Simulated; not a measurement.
# N4P2Li2, r2SCAN: a self-consistent calculation at fixed positions

Program: an electronic-structure code (development build), plane waves with its own PAW datasets. The cell is disordered. It was generated, and needn't be a real material.

## Input

Lengths are in Å, energies in eV and positions fractional. Keys for the starting density, mixing and convergence are left out.

```yaml
crystal:
  lattice:
    - [4.803077, -0.060251, -0.027938]
    - [0.385927, 4.000269, -0.444091]
    - [0.044816, -0.040427, 4.112641]
  atoms:
    - { symbol: "N", position: [0.642354, 0.4446, 0.564529] }
    - { symbol: "N", position: [0.975832, 0.218302, 0.459506] }
    - { symbol: "N", position: [0.485441, 0.255213, 0.203898] }
    - { symbol: "N", position: [0.745852, 0.891105, 0.328909] }
    - { symbol: P, position: [0.495239, 0.86167, 0.858381] }
    - { symbol: P, position: [0.271607, 0.37839, 0.790972] }
    - { symbol: Li, position: [0.268784, 0.740657, 0.349189] }
    - { symbol: Li, position: [0.985712, 0.925751, 0.875128] }
kpoints:
  mp_grid: { grid: [4, 5, 5], shift: [0.5, 0.5, 0.5] }
magnetization:
  spin_polarized: false
scf:
  occupations: { method: fermi_dirac }
  lower_state_search: "off"
hamiltonian:
  pseudopotentials: { kind: paw }
  xc: r2scan
basis:
  ecutwfc: 500
```

## Result

- Free energy: -3455.6348 eV per cell, -431.9543 eV per atom (its zero depends on the PAW datasets)
- Energy extrapolated to zero smearing: -3455.5947 eV per cell
- Valence electrons: 36
- k-points at the start of the run: 50
- Spin: not polarised

Electrons near each atom are the smooth valence density's integral over a sphere (radii in Å: N 1.02, P 1.39, Li 1.40). The spheres may overlap, only waves up to 11 Å⁻¹ are summed, and the values aren't ionic charges.

| Atom | Electrons |
|---|---|
| N 1 | 4.67 |
| N 2 | 4.59 |
| N 3 | 4.69 |
| N 4 | 4.48 |
| P 5 | 5.03 |
| P 6 | 4.97 |
| Li 7 | 3.30 |
| Li 8 | 3.24 |

Long-wave Fourier components of the smooth valence density, as the integral over the cell of the density times exp(-iG·r), in electrons:

| h k l | d, Å | Re | Im |
|---|---|---|---|
| 1 0 0 | 4.786 | -4.42 | 2.30 |
| 0 0 1 | 4.084 | -5.42 | -2.16 |
| 0 1 0 | 4.000 | 1.59 | -3.29 |
| 1 1 0 | 3.206 | 2.77 | 1.85 |
| 1 0 1 | 3.130 | -0.07 | -2.41 |
| 1 0 -1 | 3.083 | -3.83 | -5.25 |
| 0 1 -1 | 3.045 | 3.24 | 4.75 |
| 1 -1 0 | 2.949 | 3.70 | 1.44 |
| 0 1 1 | 2.701 | 1.60 | -0.23 |
| 1 1 -1 | 2.634 | -6.55 | 3.11 |
| 1 -1 1 | 2.509 | 0.57 | -0.98 |
| 1 1 1 | 2.423 | 0.78 | 5.12 |
| 2 0 0 | 2.393 | 1.92 | -0.41 |
| 1 -1 -1 | 2.287 | -0.39 | -3.09 |

This state isn't known to be the ground state.
